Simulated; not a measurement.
# SnMg2, r2SCAN with spin-orbit coupling: a self-consistent calculation at fixed positions

Program: an electronic-structure code (development build), plane waves with its own PAW datasets. The cell is strained, with displaced atoms. It was generated, and needn't be a real material.

## Input

Lengths are in Å, energies in eV and positions fractional. Keys for the starting density, mixing and convergence are left out.

```yaml
crystal:
  lattice:
    - [0.02874, 3.23913, 3.13972]
    - [3.345339, -0.018803, 3.187262]
    - [3.468229, 3.409562, -0.141692]
  atoms:
    - { symbol: Sn, position: [0.940411, 0.989967, 0.018555] }
    - { symbol: Mg, position: [0.290011, 0.191937, 0.280585] }
    - { symbol: Mg, position: [0.788924, 0.729559, 0.741341] }
kpoints:
  mp_grid: { grid: [5, 5, 5], shift: [0.5, 0.0, 0.5] }
magnetization:
  noncollinear: true
  spin_orbit: true
scf:
  occupations: { method: fermi_dirac }
hamiltonian:
  pseudopotentials: { kind: paw_fr }
  xc: r2scan
basis:
  ecutwfc: 500
```

## Result

- Free energy: -9881.1905 eV per cell, -3293.7302 eV per atom (its zero depends on the PAW datasets)
- Energy extrapolated to zero smearing: -9881.1873 eV per cell
- Valence electrons: 34
- k-points at the start of the run: 63
- Spin: spinor wavefunctions, with every site's spin moment under 0.01 μB

Electrons near each atom are the smooth valence density's integral over a sphere (radii in Å: Sn 1.40, Mg 1.40). The spheres may overlap, only waves up to 11 Å⁻¹ are summed, and the values aren't ionic charges.

| Atom | Electrons |
|---|---|
| Sn 1 | 12.57 |
| Mg 2 | 8.98 |
| Mg 3 | 8.91 |

Long-wave Fourier components of the smooth valence density, as the integral over the cell of the density times exp(-iG·r), in electrons:

| h k l | d, Å | Re | Im |
|---|---|---|---|
| 0 0 1 | 3.999 | 8.22 | -1.06 |
| 0 1 0 | 3.811 | 11.6 | 1.06 |
| 1 1 1 | 3.774 | 9.44 | 3.11 |
| 1 0 0 | 3.735 | 8.99 | 3.62 |
| 0 1 1 | 3.389 | -5.52 | -3.13 |
| 1 0 1 | 3.327 | -5.24 | 6.88 |
| 1 1 0 | 3.229 | -6.56 | 3.75 |
| 1 1 2 | 2.428 | 18.9 | -0.44 |
| 0 1 -1 | 2.386 | 18.0 | 4.98 |
| 1 0 -1 | 2.369 | 17.9 | 0.74 |
| 1 -1 0 | 2.324 | 16.8 | -4.01 |
| 1 2 1 | 2.308 | 17.9 | 4.48 |
| 2 1 1 | 2.254 | 16.3 | -0.05 |
| 0 1 2 | 2.083 | 6.77 | -0.79 |

This state isn't known to be the ground state.
